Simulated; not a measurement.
# Tl2Ge2Se4, r2SCAN with spin-orbit coupling: a self-consistent calculation at fixed positions

Program: an electronic-structure code (development build), plane waves with its own PAW datasets. The cell is a known structure type with other elements put in, then strained and with its atoms displaced. It was generated, and needn't be a real material.

## Input

Lengths are in Å, energies in eV and positions fractional. Keys for the starting density, mixing and convergence are left out.

```yaml
crystal:
  lattice:
    - [0.024885, 0.036744, 6.413354]
    - [4.053894, -4.04951, 3.199236]
    - [4.020097, 4.040598, -3.168007]
  atoms:
    - { symbol: Tl, position: [0.177397, 0.991417, 0.97747] }
    - { symbol: Tl, position: [0.743332, 0.97454, 0.981001] }
    - { symbol: Ge, position: [0.750184, 0.516762, 0.466857] }
    - { symbol: Ge, position: [0.247286, 0.601303, 0.50427] }
    - { symbol: Se, position: [0.610862, 0.468373, 0.808045] }
    - { symbol: Se, position: [0.150204, 0.22706, 0.507392] }
    - { symbol: Se, position: [0.376412, 0.504567, 0.206056] }
    - { symbol: Se, position: [0.795251, 0.851662, 0.486223] }
kpoints:
  mp_grid: { grid: [4, 3, 3], shift: [0.0, 0.0, 0.0] }
magnetization:
  noncollinear: true
  spin_orbit: true
scf:
  occupations: { method: fermi_dirac }
hamiltonian:
  pseudopotentials: { kind: paw_fr }
  xc: r2scan
basis:
  ecutwfc: 500
```

## Result

- Free energy: -53350.8229 eV per cell, -6668.8529 eV per atom (its zero depends on the PAW datasets)
- Energy extrapolated to zero smearing: -53350.7657 eV per cell
- Valence electrons: 118
- k-points at the start of the run: 19
- Spin: spinor wavefunctions, with every site's spin moment under 0.01 μB

Electrons near each atom are the smooth valence density's integral over a sphere (radii in Å: Tl 1.40, Ge 1.40, Se 1.40). The spheres may overlap, only waves up to 11 Å⁻¹ are summed, and the values aren't ionic charges.

| Atom | Electrons |
|---|---|
| Tl 1 | 11.23 |
| Tl 2 | 11.23 |
| Ge 3 | 13.28 |
| Ge 4 | 13.25 |
| Se 5 | 15.19 |
| Se 6 | 15.03 |
| Se 7 | 15.25 |
| Se 8 | 15.07 |

Long-wave Fourier components of the smooth valence density, as its integral over the cell times exp(-iG·r), in electrons:

| h k l | d, Å | Re | Im |
|---|---|---|---|
| 0 1 0 | 5.734 | -18.6 | 5.76 |
| 0 0 1 | 5.721 | -22.6 | -0.36 |
| 1 0 0 | 5.062 | -4.22 | 2.26 |
| 1 1 0 | 5.041 | 12.5 | 3.04 |
| 1 1 -1 | 5.006 | 8.46 | -0.94 |
| 1 0 -1 | 5.003 | -1.61 | -0.37 |
| 0 1 -1 | 4.063 | 15.9 | -8.41 |
| 0 1 1 | 4.037 | 23.9 | 0.10 |
| 2 1 -1 | 3.206 | 11.4 | 7.98 |
| 1 0 1 | 3.175 | -23.1 | -0.17 |
| 1 -1 0 | 3.170 | 34.3 | 7.03 |
| 1 1 1 | 3.163 | 29.3 | 3.59 |
| 1 2 0 | 3.154 | -45.3 | 9.94 |
| 1 2 -1 | 3.152 | 31.0 | -11.5 |

This state isn't known to be the ground state.
